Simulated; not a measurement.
# Ba2CaSiO6, r2SCAN: a self-consistent calculation at fixed positions

Program: an electronic-structure code (development build), plane waves with its own PAW datasets. The cell is a known structure type with other elements put in, at an estimated volume. It was generated, and needn't be a real material.

## Input

Lengths are in Å, energies in eV and positions fractional. Keys for the starting density, mixing and convergence are left out.

```yaml
crystal:
  lattice:
    - [0.0, 4.082371, 4.082371]
    - [4.082371, 0.0, 4.082371]
    - [4.082371, 4.082371, 0.0]
  atoms:
    - { symbol: Ba, position: [0.25, 0.25, 0.25] }
    - { symbol: Ba, position: [0.75, 0.75, 0.75] }
    - { symbol: Ca, position: [0.0, 0.0, 0.0] }
    - { symbol: Si, position: [0.5, 0.5, 0.5] }
    - { symbol: O, position: [0.731, 0.269, 0.269] }
    - { symbol: O, position: [0.269, 0.731, 0.269] }
    - { symbol: O, position: [0.269, 0.731, 0.731] }
    - { symbol: O, position: [0.731, 0.269, 0.731] }
    - { symbol: O, position: [0.269, 0.269, 0.731] }
    - { symbol: O, position: [0.731, 0.731, 0.269] }
kpoints:
  mp_grid: { grid: [4, 4, 4], shift: [0.0, 0.0, 0.0] }
magnetization:
  spin_polarized: false
scf:
  occupations: { method: fermi_dirac }
  lower_state_search: "off"
hamiltonian:
  pseudopotentials: { kind: paw }
  xc: r2scan
basis:
  ecutwfc: 500
```

## Result

- Free energy: -17811.7873 eV per cell, -1781.1787 eV per atom (its zero depends on the PAW datasets)
- Energy extrapolated to zero smearing: -17811.6427 eV per cell
- Valence electrons: 70
- k-points at the start of the run: 8
- Spin: not polarised

Electrons near each atom are the smooth valence density's integral over a sphere (radii in Å: Ba 1.40, Ca 1.40, Si 1.40, O 0.95). The spheres may overlap, only waves up to 11 Å⁻¹ are summed, and the values aren't ionic charges.

| Atom | Electrons |
|---|---|
| Ba 1 | 7.38 |
| Ba 2 | 7.38 |
| Ca 3 | 9.01 |
| Si 4 | 4.96 |
| O 5 | 5.67 |
| O 6 | 5.67 |
| O 7 | 5.67 |
| O 8 | 5.67 |
| O 9 | 5.67 |
| O 10 | 5.67 |

Long-wave Fourier components of the smooth valence density, as its integral over the cell times exp(-iG·r), in electrons:

| h k l | d, Å | Re | Im |
|---|---|---|---|
| 0 0 1 | 4.714 | 1.57 | 0.00 |
| 0 1 0 | 4.714 | 1.57 | 0.00 |
| 1 0 0 | 4.714 | 1.57 | 0.00 |
| 1 1 1 | 4.714 | 1.57 | 0.00 |
| 0 1 1 | 4.082 | 8.86 | 0.00 |
| 1 0 1 | 4.082 | 8.86 | 0.00 |
| 1 1 0 | 4.082 | 8.86 | 0.00 |
| 1 2 1 | 2.887 | 4.32 | 0.00 |
| 2 1 1 | 2.887 | 4.32 | 0.00 |
| 0 1 -1 | 2.887 | 4.32 | 0.00 |
| 1 0 -1 | 2.887 | 4.32 | 0.00 |
| 1 1 2 | 2.887 | 4.32 | 0.00 |
| 1 -1 0 | 2.887 | 4.32 | 0.00 |
| 0 1 2 | 2.462 | 5.19 | 0.00 |

This state isn't known to be the ground state.
